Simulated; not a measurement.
# O8Re2Bi2, RPBE +U: a self-consistent calculation at fixed positions

Program: an electronic-structure code (development build), plane waves with its own PAW datasets. The cell is a slab in vacuum. It was generated, and needn't be a real material.

## Input

Lengths are in Å, energies in eV and positions fractional. Keys for the starting density, mixing and convergence are left out.

```yaml
crystal:
  lattice:
    - [7.693266, 0.0, 0.0]
    - [-0.002426, 5.533873, 0.0]
    - [0.0, 0.0, 20.36218711]
  atoms:
    - { symbol: O, position: [0.661238, 0.520727, 0.46551144] }
    - { symbol: O, position: [0.491635, 0.012924, 0.58048721] }
    - { symbol: O, position: [0.49213, 0.490186, 0.58255958] }
    - { symbol: O, position: [0.660371, 0.982619, 0.46883816] }
    - { symbol: Re, position: [0.859605, 0.754811, 0.4479445] }
    - { symbol: Re, position: [0.179031, 0.246911, 0.41744042] }
    - { symbol: Bi, position: [0.426793, 0.751208, 0.48845581] }
    - { symbol: Bi, position: [0.723931, 0.248775, 0.55977166] }
    - { symbol: O, position: [0.910105, 0.748506, 0.5396213] }
    - { symbol: O, position: [0.248788, 0.244534, 0.50846596] }
    - { symbol: O, position: [0.013738, 0.003832, 0.43394249] }
    - { symbol: O, position: [0.014584, 0.500262, 0.43072566] }
kpoints:
  mp_grid: { grid: [3, 3, 1], shift: [0.0, 0.5, 0.0] }
magnetization:
  spin_polarized: false
scf:
  occupations: { method: fermi_dirac, width: 0.0357 }
  lower_state_search: "off"
hamiltonian:
  pseudopotentials: { kind: paw }
  xc: rpbe
  hubbard:
    projectors: all-electron-ortho-atomic
    sites: [{ species: Re, l: d, u: 1.49, j: 0.78 }]
efield:
  axis: 3
  dipole_correction: true
  amplitude: -0.271
basis:
  ecutwfc: 420
```

## Result

- Free energy: -51124.9271 eV per cell, -4260.4106 eV per atom (its zero depends on the PAW datasets)
- Energy extrapolated to zero smearing: -51124.8954 eV per cell
- Valence electrons: 108
- k-points at the start of the run: 5
- Spin: not polarised

Electrons near each atom are the smooth valence density's integral over a sphere (radii in Å: O 0.95, Re 1.40, Bi 1.40). The spheres may overlap, only waves up to 11 Å⁻¹ are summed, and the values aren't ionic charges.

| Atom | Electrons |
|---|---|
| O 1 | 5.62 |
| O 2 | 5.41 |
| O 3 | 5.39 |
| O 4 | 5.64 |
| Re 5 | 14.30 |
| Re 6 | 13.90 |
| Bi 7 | 12.59 |
| Bi 8 | 12.55 |
| O 9 | 5.51 |
| O 10 | 5.45 |
| O 11 | 5.79 |
| O 12 | 5.75 |

Eigenvalues of the Hubbard occupation matrices (for one spin):

- Re 5 5d: 0.41 0.43 0.53 0.55 0.56
- Re 6 5d: 0.30 0.37 0.59 0.64 0.75

Long-wave Fourier components of the smooth valence density, as its integral over the cell times exp(-iG·r), in electrons:

| h k l | d, Å | Re | Im |
|---|---|---|---|
| 0 0 1 | 20.362 | -99.8 | -7.21 |
| 0 0 2 | 10.181 | 77.8 | 12.9 |
| 1 0 0 | 7.693 | -1.33 | 10.7 |
| 1 0 1 | 7.197 | -4.39 | -24.1 |
| 1 0 -1 | 7.197 | 7.92 | 2.63 |
| 0 0 3 | 6.787 | -48.2 | -16.1 |
| 1 0 2 | 6.138 | 7.02 | 33.1 |
| 1 0 -2 | 6.138 | -13.0 | -12.4 |
| 0 1 0 | 5.534 | 0.91 | 0.32 |
| 0 1 1 | 5.340 | 1.42 | -2.01 |
| 0 1 -1 | 5.340 | -3.31 | -1.88 |
| 0 0 4 | 5.090 | 18.3 | 16.7 |
| 1 0 3 | 5.090 | -5.41 | -34.4 |
| 1 0 -3 | 5.090 | 15.2 | 16.5 |

This state isn't known to be the ground state.
